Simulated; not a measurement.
# Bi4Pd2O8, PBE: a self-consistent calculation at fixed positions

Program: an electronic-structure code (development build), plane waves with its own PAW datasets. The cell is strained, with displaced atoms. It was generated, and needn't be a real material.

## Input

Lengths are in Å, energies in eV and positions fractional. Keys for the starting density, mixing and convergence are left out.

```yaml
crystal:
  lattice:
    - [0.086195, 0.0852, 5.977398]
    - [4.435241, -4.300493, 2.989425]
    - [4.368244, 4.319691, -2.863641]
  atoms:
    - { symbol: Bi, position: [0.304393, 0.872257, 0.501495] }
    - { symbol: Bi, position: [0.139156, 0.508336, 0.835803] }
    - { symbol: Bi, position: [0.698589, 0.133323, 0.492267] }
    - { symbol: Bi, position: [0.838261, 0.528215, 0.124196] }
    - { symbol: Pd, position: [0.21214, 0.990298, 0.996969] }
    - { symbol: Pd, position: [0.689093, 0.023073, 0.038201] }
    - { symbol: O, position: [0.308475, 0.047652, 0.315172] }
    - { symbol: O, position: [0.36482, 0.690306, 0.076752] }
    - { symbol: O, position: [0.020438, 0.942566, 0.68942] }
    - { symbol: O, position: [0.985134, 0.296367, 0.864635] }
    - { symbol: O, position: [0.692714, 0.737422, 0.888107] }
    - { symbol: O, position: [0.811956, 0.908076, 0.355846] }
    - { symbol: O, position: [0.516328, 0.323768, 0.167401] }
    - { symbol: O, position: [0.451038, 0.083801, 0.695664] }
kpoints:
  mp_grid: { grid: [4, 3, 3], shift: [0.0, 0.0, 0.5] }
magnetization:
  spin_polarized: false
scf:
  occupations: { method: fermi_dirac }
  lower_state_search: "off"
hamiltonian:
  pseudopotentials: { kind: paw }
  xc: pbe
basis:
  ecutwfc: 420
```

## Result

- Free energy: -68055.1691 eV per cell, -4861.0835 eV per atom (its zero depends on the PAW datasets)
- Energy extrapolated to zero smearing: -68055.1312 eV per cell
- Valence electrons: 144
- k-points at the start of the run: 19
- Spin: not polarised

Electrons near each atom are the smooth valence density's integral over a sphere (radii in Å: Bi 1.40, Pd 1.40, O 0.95). The spheres may overlap, only waves up to 11 Å⁻¹ are summed, and the values aren't ionic charges.

| Atom | Electrons |
|---|---|
| Bi 1 | 13.13 |
| Bi 2 | 12.71 |
| Bi 3 | 14.00 |
| Bi 4 | 12.79 |
| Pd 5 | 17.73 |
| Pd 6 | 17.36 |
| O 7 | 5.77 |
| O 8 | 5.62 |
| O 9 | 5.83 |
| O 10 | 5.65 |
| O 11 | 5.68 |
| O 12 | 5.99 |
| O 13 | 5.53 |
| O 14 | 5.62 |

Long-wave Fourier components of the smooth valence density, as its integral over the cell times exp(-iG·r), in electrons:

| h k l | d, Å | Re | Im |
|---|---|---|---|
| 0 0 1 | 6.200 | 28.0 | -0.78 |
| 0 1 0 | 6.176 | 37.9 | 2.09 |
| 1 1 0 | 5.010 | -5.08 | -0.69 |
| 1 0 0 | 4.992 | -1.61 | -0.06 |
| 1 0 -1 | 4.878 | -5.81 | -11.2 |
| 1 1 -1 | 4.861 | -12.4 | -3.47 |
| 0 1 1 | 4.400 | -11.2 | -0.33 |
| 0 1 -1 | 4.351 | -11.2 | 5.20 |
| 1 1 1 | 3.344 | -12.5 | -11.5 |
| 1 0 1 | 3.328 | 17.5 | 12.7 |
| 1 2 0 | 3.297 | 25.1 | 3.73 |
| 1 -1 0 | 3.282 | -21.9 | -5.75 |
| 1 -1 -1 | 3.259 | 15.7 | 5.56 |
| 1 2 -1 | 3.244 | -9.96 | -3.68 |

This state isn't known to be the ground state.
